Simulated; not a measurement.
# H2Y, a composed functional: a self-consistent calculation at fixed positions

Program: an electronic-structure code (development build), plane waves with its own PAW datasets. The cell matches entry 1539159 of the Crystallography Open Database, at 1.045 times its volume per atom.

## Input

Lengths are in Å, energies in eV and positions fractional. Keys for the starting density, mixing and convergence are left out.

```yaml
crystal:
  lattice:
    - [0.0, 2.661182, 2.661182]
    - [2.661182, 0.0, 2.661182]
    - [2.661182, 2.661182, 0.0]
  atoms:
    - { symbol: H, position: [0.25, 0.25, 0.25] }
    - { symbol: H, position: [0.75, 0.75, 0.75] }
    - { symbol: "Y", position: [0.0, 0.0, 0.0] }
kpoints:
  mp_grid: { grid: [4, 4, 4], shift: [0, 0, 0] }
magnetization:
  spin_polarized: false
scf:
  occupations: { method: fermi_dirac, width: 0.089 }
hamiltonian:
  pseudopotentials: { kind: paw }
  xc:
    exchange: pbe
    correlation: pbe
    exx: { coeff: 0.215, omega: 0.138 }
basis:
  ecutwfc: 420
```

## Result

The hybrid ran on the mesh above. Its free energy and density were then corrected to a 6×6×6 mesh, by adding the change that a PBE run showed between the two meshes.

- Free energy: -3884.8246 eV per cell, -1294.9415 eV per atom (its zero depends on the PAW datasets)
- Valence electrons: 13
- k-points at the start of the run: 8
- Spin: not polarised

Electrons near each atom are the smooth valence density's integral over a sphere (radii in Å: H 0.66, Y 1.40). The spheres may overlap, only waves up to 11 Å⁻¹ are summed, and the values aren't ionic charges.

| Atom | Electrons |
|---|---|
| H 1 | 0.68 |
| H 2 | 0.68 |
| Y 3 | 8.79 |

Long-wave Fourier components of the smooth valence density, as its integral over the cell times exp(-iG·r), in electrons:

| h k l | d, Å | Re | Im |
|---|---|---|---|
| 0 0 1 | 3.073 | 5.30 | 0.00 |
| 0 1 0 | 3.073 | 5.30 | 0.00 |
| 1 0 0 | 3.073 | 5.30 | 0.00 |
| 1 1 1 | 3.073 | 5.30 | 0.00 |
| 0 1 1 | 2.661 | 3.18 | 0.00 |
| 1 0 1 | 2.661 | 3.18 | 0.00 |
| 1 1 0 | 2.661 | 3.18 | 0.00 |
| 0 1 -1 | 1.882 | 3.39 | 0.00 |
| 1 0 -1 | 1.882 | 3.39 | 0.00 |
| 1 1 2 | 1.882 | 3.39 | 0.00 |
| 1 -1 0 | 1.882 | 3.39 | 0.00 |
| 1 2 1 | 1.882 | 3.39 | 0.00 |
| 2 1 1 | 1.882 | 3.39 | 0.00 |
| 0 1 2 | 1.605 | 1.61 | 0.00 |

This state isn't known to be the ground state.
